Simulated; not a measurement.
# K2SnCl6, BLYP: a self-consistent calculation at fixed positions

Program: an electronic-structure code (development build), plane waves with its own PAW datasets. The cell matches entry 1010077 of the Crystallography Open Database, at 0.972 times its volume per atom.

## Input

Lengths are in Å, energies in eV and positions fractional. Keys for the starting density, mixing and convergence are left out.

```yaml
crystal:
  lattice:
    - [0.0, 4.932297, 4.932297]
    - [4.932297, 0.0, 4.932297]
    - [4.932297, 4.932297, 0.0]
  atoms:
    - { symbol: K, position: [0.25, 0.25, 0.25] }
    - { symbol: K, position: [0.75, 0.75, 0.75] }
    - { symbol: Sn, position: [0.0, 0.0, 0.0] }
    - { symbol: Cl, position: [0.755, 0.245, 0.245] }
    - { symbol: Cl, position: [0.245, 0.755, 0.245] }
    - { symbol: Cl, position: [0.245, 0.755, 0.755] }
    - { symbol: Cl, position: [0.755, 0.245, 0.755] }
    - { symbol: Cl, position: [0.245, 0.245, 0.755] }
    - { symbol: Cl, position: [0.755, 0.755, 0.245] }
kpoints:
  mp_grid: { grid: [3, 3, 3], shift: [0.0, 0.0, 0.0] }
magnetization:
  spin_polarized: false
scf:
  occupations: { method: fermi_dirac }
  lower_state_search: "off"
hamiltonian:
  pseudopotentials: { kind: paw }
  xc: blyp
basis:
  ecutwfc: 420
```

## Result

- Free energy: -15647.7724 eV per cell, -1738.6414 eV per atom (its zero depends on the PAW datasets)
- Energy extrapolated to zero smearing: -15647.7724 eV per cell
- Valence electrons: 74
- k-points at the start of the run: 4
- Spin: not polarised

Electrons near each atom are the smooth valence density's integral over a sphere (radii in Å: K 1.40, Sn 1.40, Cl 1.28). The spheres may overlap, only waves up to 11 Å⁻¹ are summed, and the values aren't ionic charges.

| Atom | Electrons |
|---|---|
| K 1 | 7.79 |
| K 2 | 7.79 |
| Sn 3 | 12.38 |
| Cl 4 | 6.25 |
| Cl 5 | 6.25 |
| Cl 6 | 6.25 |
| Cl 7 | 6.25 |
| Cl 8 | 6.25 |
| Cl 9 | 6.25 |

Long-wave Fourier components of the smooth valence density, as its integral over the cell times exp(-iG·r), in electrons:

| h k l | d, Å | Re | Im |
|---|---|---|---|
| 0 0 1 | 5.695 | 12.6 | 0.00 |
| 0 1 0 | 5.695 | 12.6 | 0.00 |
| 1 0 0 | 5.695 | 12.6 | 0.00 |
| 1 1 1 | 5.695 | 12.6 | 0.00 |
| 0 1 1 | 4.932 | 8.05 | 0.00 |
| 1 0 1 | 4.932 | 8.05 | 0.00 |
| 1 1 0 | 4.932 | 8.05 | 0.00 |
| 0 1 -1 | 3.488 | 11.8 | 0.00 |
| 1 0 -1 | 3.488 | 11.8 | 0.00 |
| 1 1 2 | 3.488 | 11.8 | 0.00 |
| 1 -1 0 | 3.488 | 11.8 | 0.00 |
| 1 2 1 | 3.488 | 11.8 | 0.00 |
| 2 1 1 | 3.488 | 11.8 | 0.00 |
| 0 1 2 | 2.974 | 7.78 | 0.00 |

This state isn't known to be the ground state.
